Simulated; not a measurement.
# ScSb, HSE06: a self-consistent calculation at fixed positions

Program: an electronic-structure code (development build), plane waves with its own PAW datasets. The cell matches entry 1539490 of the Crystallography Open Database, at 1.025 times its volume per atom.

## Input

Lengths are in Å, energies in eV and positions fractional. Keys for the starting density, mixing and convergence are left out.

```yaml
crystal:
  lattice:
    - [0.0, 2.94313279, 2.94313279]
    - [2.94313279, 0.0, 2.94313279]
    - [2.94313279, 2.94313279, 0.0]
  atoms:
    - { symbol: Sc, position: [0.5, 0.5, 0.5] }
    - { symbol: Sb, position: [0.0, 0.0, 0.0] }
kpoints:
  mp_grid: { grid: [3, 3, 3], shift: [0, 0, 0] }
magnetization:
  spin_polarized: false
scf:
  occupations: { method: gaussian, width: 0.0438 }
hamiltonian:
  pseudopotentials: { kind: paw }
  xc: hse06
basis:
  ecutwfc: 420
```

## Result

The hybrid ran on the mesh above. Its free energy and density were then corrected to a 5×5×5 mesh, by adding the change that a PBE run showed between the two meshes.

- Free energy: -8626.8568 eV per cell, -4313.4284 eV per atom (its zero depends on the PAW datasets)
- Valence electrons: 26
- k-points at the start of the run: 4
- Spin: not polarised

Electrons near each atom are the smooth valence density's integral over a sphere (radii in Å: Sc 1.40, Sb 1.40). The spheres may overlap, only waves up to 11 Å⁻¹ are summed, and the values aren't ionic charges.

| Atom | Electrons |
|---|---|
| Sc 1 | 9.39 |
| Sb 2 | 13.32 |

Long-wave Fourier components of the smooth valence density, as its integral over the cell times exp(-iG·r), in electrons:

| h k l | d, Å | Re | Im |
|---|---|---|---|
| 0 0 1 | 3.398 | 2.99 | 0.00 |
| 0 1 0 | 3.398 | 2.99 | 0.00 |
| 1 0 0 | 3.398 | 2.99 | 0.00 |
| 1 1 1 | 3.398 | 2.99 | 0.00 |
| 0 1 1 | 2.943 | 14.8 | 0.00 |
| 1 0 1 | 2.943 | 14.8 | 0.00 |
| 1 1 0 | 2.943 | 14.8 | 0.00 |
| 0 1 -1 | 2.081 | 10.4 | 0.00 |
| 1 0 -1 | 2.081 | 10.4 | 0.00 |
| 1 1 2 | 2.081 | 10.4 | 0.00 |
| 1 -1 0 | 2.081 | 10.4 | 0.00 |
| 1 2 1 | 2.081 | 10.4 | 0.00 |
| 2 1 1 | 2.081 | 10.4 | 0.00 |
| 0 1 2 | 1.775 | 1.55 | 0.00 |

This state isn't known to be the ground state.
